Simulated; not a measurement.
# PdCs2Cl6, PBE with spin-orbit coupling: a self-consistent calculation at fixed positions

Program: an electronic-structure code (development build), plane waves with its own PAW datasets. The cell is a known structure type with other elements put in, at an estimated volume. It was generated, and needn't be a real material.

## Input

Lengths are in Å, energies in eV and positions fractional. Keys for the starting density, mixing and convergence are left out.

```yaml
crystal:
  lattice:
    - [-4.006551, 4.006551, 4.119342]
    - [4.006551, -4.006551, 4.119342]
    - [4.006551, 4.006551, -4.119342]
  atoms:
    - { symbol: Pd, position: [0.0, 0.0, 0.0] }
    - { symbol: Cs, position: [0.75, 0.25, 0.5] }
    - { symbol: Cs, position: [0.25, 0.75, 0.5] }
    - { symbol: Cl, position: [0.79379, 0.79379, 0.58758] }
    - { symbol: Cl, position: [0.79379, 0.20621, 0.0] }
    - { symbol: Cl, position: [0.20621, 0.20621, 0.41242] }
    - { symbol: Cl, position: [0.20621, 0.79379, 0.0] }
    - { symbol: Cl, position: [0.65006, 0.65006, 0.0] }
    - { symbol: Cl, position: [0.34994, 0.34994, 0.0] }
kpoints:
  mp_grid: { grid: [3, 3, 3], shift: [0.0, 0.0, 0.0] }
magnetization:
  noncollinear: true
  spin_orbit: true
scf:
  occupations: { method: fermi_dirac }
hamiltonian:
  pseudopotentials: { kind: paw_fr }
  xc: pbe
basis:
  ecutwfc: 420
```

## Result

- Free energy: -24811.8579 eV per cell, -2756.8731 eV per atom (its zero depends on the PAW datasets)
- Energy extrapolated to zero smearing: -24811.8171 eV per cell
- Valence electrons: 78
- k-points at the start of the run: 6
- Spin: spinor wavefunctions, with every site's spin moment under 0.01 μB

Electrons near each atom are the smooth valence density's integral over a sphere (radii in Å: Pd 1.40, Cs 1.40, Cl 1.28). The spheres may overlap, only waves up to 11 Å⁻¹ are summed, and the values aren't ionic charges.

| Atom | Electrons |
|---|---|
| Pd 1 | 17.25 |
| Cs 2 | 6.69 |
| Cs 3 | 6.69 |
| Cl 4 | 6.21 |
| Cl 5 | 6.21 |
| Cl 6 | 6.21 |
| Cl 7 | 6.21 |
| Cl 8 | 6.01 |
| Cl 9 | 6.01 |

Long-wave Fourier components of the smooth valence density, as the integral over the cell of the density times exp(-iG·r), in electrons:

| h k l | d, Å | Re | Im |
|---|---|---|---|
| 0 1 0 | 5.744 | 15.2 | 0.00 |
| 0 1 -1 | 5.744 | 15.2 | 0.00 |
| 1 0 0 | 5.744 | 15.2 | 0.00 |
| 1 0 -1 | 5.744 | 15.2 | 0.00 |
| 0 0 1 | 5.666 | 16.2 | 0.00 |
| 1 -1 0 | 5.666 | 16.2 | 0.00 |
| 1 1 -1 | 4.119 | 20.6 | 0.00 |
| 1 -1 1 | 4.007 | 16.1 | 0.00 |
| 1 -1 -1 | 4.007 | 16.1 | 0.00 |
| 0 2 -1 | 3.332 | 18.3 | 0.00 |
| 1 1 0 | 3.332 | 18.3 | 0.00 |
| 1 1 -2 | 3.332 | 18.3 | 0.00 |
| 2 0 -1 | 3.332 | 18.3 | 0.00 |
| 0 1 1 | 3.286 | 4.04 | 0.00 |

This state isn't known to be the ground state.
